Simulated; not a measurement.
# Pd2ScGe, a composed functional: a self-consistent calculation at fixed positions

Program: an electronic-structure code (development build), plane waves with its own PAW datasets. The cell is a known structure type with other elements put in, then strained and with its atoms displaced. It was generated, and needn't be a real material.

## Input

Lengths are in Å, energies in eV and positions fractional. Keys for the starting density, mixing and convergence are left out.

```yaml
crystal:
  lattice:
    - [0.092898, 3.196548, 3.067786]
    - [3.218727, 0.069767, 3.090917]
    - [3.2774, 3.278352, 0.011094]
  atoms:
    - { symbol: Pd, position: [0.228517, 0.306328, 0.246422] }
    - { symbol: Pd, position: [0.751291, 0.800004, 0.724454] }
    - { symbol: Sc, position: [0.457996, 0.503134, 0.486089] }
    - { symbol: Ge, position: [0.005516, 0.005186, 0.006036] }
kpoints:
  mp_grid: { grid: [3, 3, 3], shift: [0, 0, 0] }
magnetization:
  spin_polarized: false
scf:
  occupations: { method: fermi_dirac, width: 0.1328 }
hamiltonian:
  pseudopotentials: { kind: paw }
  xc:
    exchange: hjs_pbesol
    correlation: pbesol
    exx: { coeff: 0.303, omega: 0.179 }
basis:
  ecutwfc: 420
```

## Result

The hybrid ran on the mesh above. Its free energy and density were then corrected to a 5×5×5 mesh, by adding the change that a PBEsol run showed between the two meshes.

- Free energy: -20255.7270 eV per cell, -5063.9317 eV per atom (its zero depends on the PAW datasets)
- Valence electrons: 61
- k-points at the start of the run: 14
- Spin: not polarised

Electrons near each atom are the smooth valence density's integral over a sphere (radii in Å: Pd 1.40, Sc 1.40, Ge 1.40). The spheres may overlap, only waves up to 11 Å⁻¹ are summed, and the values aren't ionic charges.

| Atom | Electrons |
|---|---|
| Pd 1 | 17.52 |
| Pd 2 | 17.52 |
| Sc 3 | 9.73 |
| Ge 4 | 13.06 |

Long-wave Fourier components of the smooth valence density, as its integral over the cell times exp(-iG·r), in electrons:

| h k l | d, Å | Re | Im |
|---|---|---|---|
| 1 1 1 | 3.710 | 4.24 | -3.64 |
| 0 0 1 | 3.692 | 1.58 | -1.21 |
| 0 1 0 | 3.607 | 2.91 | -0.06 |
| 1 0 0 | 3.571 | 5.57 | -2.12 |
| 1 0 1 | 3.200 | -8.12 | -2.25 |
| 0 1 1 | 3.199 | -7.18 | 5.66 |
| 1 1 0 | 3.074 | -7.02 | 7.32 |
| 1 1 2 | 2.318 | 30.4 | -0.79 |
| 1 2 1 | 2.229 | 27.1 | -8.16 |
| 0 1 -1 | 2.221 | 28.0 | -7.55 |
| 2 1 1 | 2.212 | 28.4 | -0.53 |
| 1 -1 0 | 2.211 | 27.9 | 7.84 |
| 1 0 -1 | 2.204 | 29.1 | 0.34 |
| 1 2 2 | 1.952 | 2.03 | -2.13 |

This state isn't known to be the ground state.
